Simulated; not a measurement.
# Cu, PBE: a self-consistent calculation at fixed positions

Program: an electronic-structure code (development build), plane waves with its own PAW datasets. The system is an isolated atom, molecule or cluster in a periodic box.

## Input

Lengths are in Å, energies in eV and positions fractional. Keys for the starting density, mixing and convergence are left out.

```yaml
crystal:
  lattice:
    - [8.297377, 0.0, 0.0]
    - [0.0, 6.397348, 0.0]
    - [0.0, 0.0, 9.733442]
  atoms:
    - { symbol: Cu, position: [0.927346, 0.786015, 0.256303] }
kpoints:
  mp_grid: { grid: [1, 1, 1], shift: [0.0, 0.0, 0.0] }
magnetization:
  spin_polarized: false
scf:
  occupations: { method: fermi_dirac }
  lower_state_search: "off"
hamiltonian:
  pseudopotentials: { kind: paw }
  xc: pbe
basis:
  ecutwfc: 420
```

## Result

- Free energy: -6621.6301 eV per cell, -6621.6301 eV per atom (its zero depends on the PAW datasets)
- Energy extrapolated to zero smearing: -6621.5462 eV per cell
- Valence electrons: 19
- k-points at the start of the run: 1
- Spin: not polarised

Electrons near each atom are the smooth valence density's integral over a sphere (radii in Å: Cu 1.40). The spheres may overlap, only waves up to 11 Å⁻¹ are summed, and the values aren't ionic charges.

| Atom | Electrons |
|---|---|
| Cu 1 | 17.89 |

Long-wave Fourier components of the smooth valence density, as its integral over the cell times exp(-iG·r), in electrons:

| h k l | d, Å | Re | Im |
|---|---|---|---|
| 0 0 1 | 9.733 | -0.73 | -18.4 |
| 1 0 0 | 8.297 | 16.3 | 8.02 |
| 0 1 0 | 6.397 | 3.97 | 17.2 |
| 1 0 1 | 6.314 | 7.16 | -16.2 |
| 1 0 -1 | 6.314 | -8.42 | 15.6 |
| 0 1 1 | 5.346 | 16.6 | -4.53 |
| 0 1 -1 | 5.346 | -16.9 | 3.20 |
| 1 1 0 | 5.066 | -3.89 | 16.6 |
| 1 -1 0 | 5.066 | 10.8 | -13.2 |
| 0 0 2 | 4.867 | -16.9 | 1.34 |
| 1 1 1 | 4.494 | 16.3 | 3.15 |
| 1 1 -1 | 4.494 | -16.0 | -4.43 |
| 1 -1 1 | 4.494 | -13.3 | -9.98 |
| 1 -1 -1 | 4.494 | 12.5 | 11.0 |

This state isn't known to be the ground state.
